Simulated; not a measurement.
# O2S2La2Cu2, a composed functional: a self-consistent calculation at fixed positions

Program: an electronic-structure code (development build), plane waves with its own PAW datasets. The cell matches entry 1532334 of the Crystallography Open Database, at 1.045 times its volume per atom.

## Input

Lengths are in Å, energies in eV and positions fractional. Keys for the starting density, mixing and convergence are left out.

```yaml
crystal:
  lattice:
    - [4.05479196, 0.0, 0.0]
    - [0.0, 4.05479196, 0.0]
    - [0.0, 0.0, 8.64220373]
  atoms:
    - { symbol: O, position: [0.25, 0.75, 0.0] }
    - { symbol: O, position: [0.75, 0.25, 0.0] }
    - { symbol: S, position: [0.25, 0.25, 0.661] }
    - { symbol: S, position: [0.75, 0.75, 0.339] }
    - { symbol: La, position: [0.25, 0.25, 0.1478] }
    - { symbol: La, position: [0.75, 0.75, 0.8522] }
    - { symbol: Cu, position: [0.25, 0.75, 0.5] }
    - { symbol: Cu, position: [0.75, 0.25, 0.5] }
kpoints:
  mp_grid: { grid: [5, 5, 2], shift: [0.5, 0.5, 0.0] }
magnetization:
  spin_polarized: false
scf:
  occupations: { method: fermi_dirac }
  lower_state_search: "off"
hamiltonian:
  pseudopotentials: { kind: paw }
  xc:
    exchange: { pbe: { weight: 1.0, kappa: 1.289, mu: 0.2074 } }
    correlation: pbe
basis:
  ecutwfc: 420
```

## Result

- Free energy: -28687.1429 eV per cell, -3585.8929 eV per atom (its zero depends on the PAW datasets)
- Energy extrapolated to zero smearing: -28687.1429 eV per cell
- Valence electrons: 84
- k-points at the start of the run: 12
- Spin: not polarised

Electrons near each atom are the smooth valence density's integral over a sphere (radii in Å: O 0.95, S 1.32, La 1.40, Cu 1.40). The spheres may overlap, only waves up to 11 Å⁻¹ are summed, and the values aren't ionic charges.

| Atom | Electrons |
|---|---|
| O 1 | 5.70 |
| O 2 | 5.70 |
| S 3 | 5.38 |
| S 4 | 5.38 |
| La 5 | 8.28 |
| La 6 | 8.28 |
| Cu 7 | 18.45 |
| Cu 8 | 18.45 |

Long-wave Fourier components of the smooth valence density, as its integral over the cell times exp(-iG·r), in electrons:

| h k l | d, Å | Re | Im |
|---|---|---|---|
| 0 0 1 | 8.642 | -19.3 | 0.00 |
| 0 0 2 | 4.321 | 36.6 | 0.00 |
| 0 1 1 | 3.671 | -2.64 | 0.00 |
| 0 1 -1 | 3.671 | 2.64 | 0.00 |
| 1 0 1 | 3.671 | -2.64 | 0.00 |
| 1 0 -1 | 3.671 | 2.64 | 0.00 |
| 0 1 2 | 2.957 | -12.2 | 0.00 |
| 0 1 -2 | 2.957 | 12.2 | 0.00 |
| 1 0 2 | 2.957 | -12.2 | 0.00 |
| 1 0 -2 | 2.957 | 12.2 | 0.00 |
| 0 0 3 | 2.881 | -21.9 | 0.00 |
| 1 1 0 | 2.867 | 25.1 | 0.00 |
| 1 -1 0 | 2.867 | -25.1 | 0.00 |
| 1 1 1 | 2.721 | -21.1 | 0.00 |

This state isn't known to be the ground state.
